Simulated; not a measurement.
# As2Rh2Ho2, PBE: a self-consistent calculation at fixed positions

Program: an electronic-structure code (development build), plane waves with its own PAW datasets. The cell is a known structure type with other elements put in, then strained and with its atoms displaced. It was generated, and needn't be a real material.

## Input

Lengths are in Å, energies in eV and positions fractional. Keys for the starting density, mixing and convergence are left out.

```yaml
crystal:
  lattice:
    - [0.002241, 3.959516, 0.005331]
    - [3.947976, 0.002241, -0.001486]
    - [1.97776, 1.971361, -7.032071]
  atoms:
    - { symbol: As, position: [0.999172, 0.007304, 0.020639] }
    - { symbol: As, position: [0.75958, 0.240693, 0.495404] }
    - { symbol: Rh, position: [0.190911, 0.19291, 0.669298] }
    - { symbol: Rh, position: [0.933288, 0.478168, 0.156486] }
    - { symbol: Ho, position: [0.544098, 0.636794, 0.844229] }
    - { symbol: Ho, position: [0.368525, 0.835221, 0.347208] }
kpoints:
  mp_grid: { grid: [5, 5, 3], shift: [0.0, 0.5, 0.0] }
magnetization:
  spin_polarized: false
scf:
  occupations: { method: fermi_dirac }
  lower_state_search: "off"
hamiltonian:
  pseudopotentials: { kind: paw }
  xc: pbe
basis:
  ecutwfc: 420
```

## Result

- Free energy: -45156.4005 eV per cell, -7526.0668 eV per atom (its zero depends on the PAW datasets)
- Energy extrapolated to zero smearing: -45155.7316 eV per cell
- Valence electrons: 106
- k-points at the start of the run: 38
- Spin: not polarised

Electrons near each atom are the smooth valence density's integral over a sphere (radii in Å: As 1.40, Rh 1.40, Ho 1.40). The spheres may overlap, only waves up to 11 Å⁻¹ are summed, and the values aren't ionic charges.

| Atom | Electrons |
|---|---|
| As 1 | 15.04 |
| As 2 | 14.66 |
| Rh 3 | 16.63 |
| Rh 4 | 16.96 |
| Ho 5 | 19.05 |
| Ho 6 | 19.05 |

Long-wave Fourier components of the smooth valence density, as its integral over the cell times exp(-iG·r), in electrons:

| h k l | d, Å | Re | Im |
|---|---|---|---|
| 0 0 1 | 7.034 | 0.65 | -1.33 |
| 1 0 0 | 3.814 | 2.72 | -2.36 |
| 1 0 1 | 3.809 | 14.6 | -4.77 |
| 0 1 1 | 3.802 | 1.04 | 12.5 |
| 0 1 0 | 3.800 | 1.83 | -0.29 |
| 0 0 2 | 3.517 | -0.06 | 4.31 |
| 1 0 -1 | 3.029 | 9.49 | 14.6 |
| 1 0 2 | 3.021 | 13.5 | -20.1 |
| 0 1 2 | 3.021 | -16.6 | -10.1 |
| 0 1 -1 | 3.019 | -15.7 | 14.9 |
| 1 1 1 | 2.797 | 0.73 | 1.03 |
| 1 -1 0 | 2.794 | -1.39 | 8.69 |
| 1 1 0 | 2.600 | 11.8 | -34.3 |
| 1 -1 -1 | 2.599 | 26.6 | -32.8 |

This state isn't known to be the ground state.
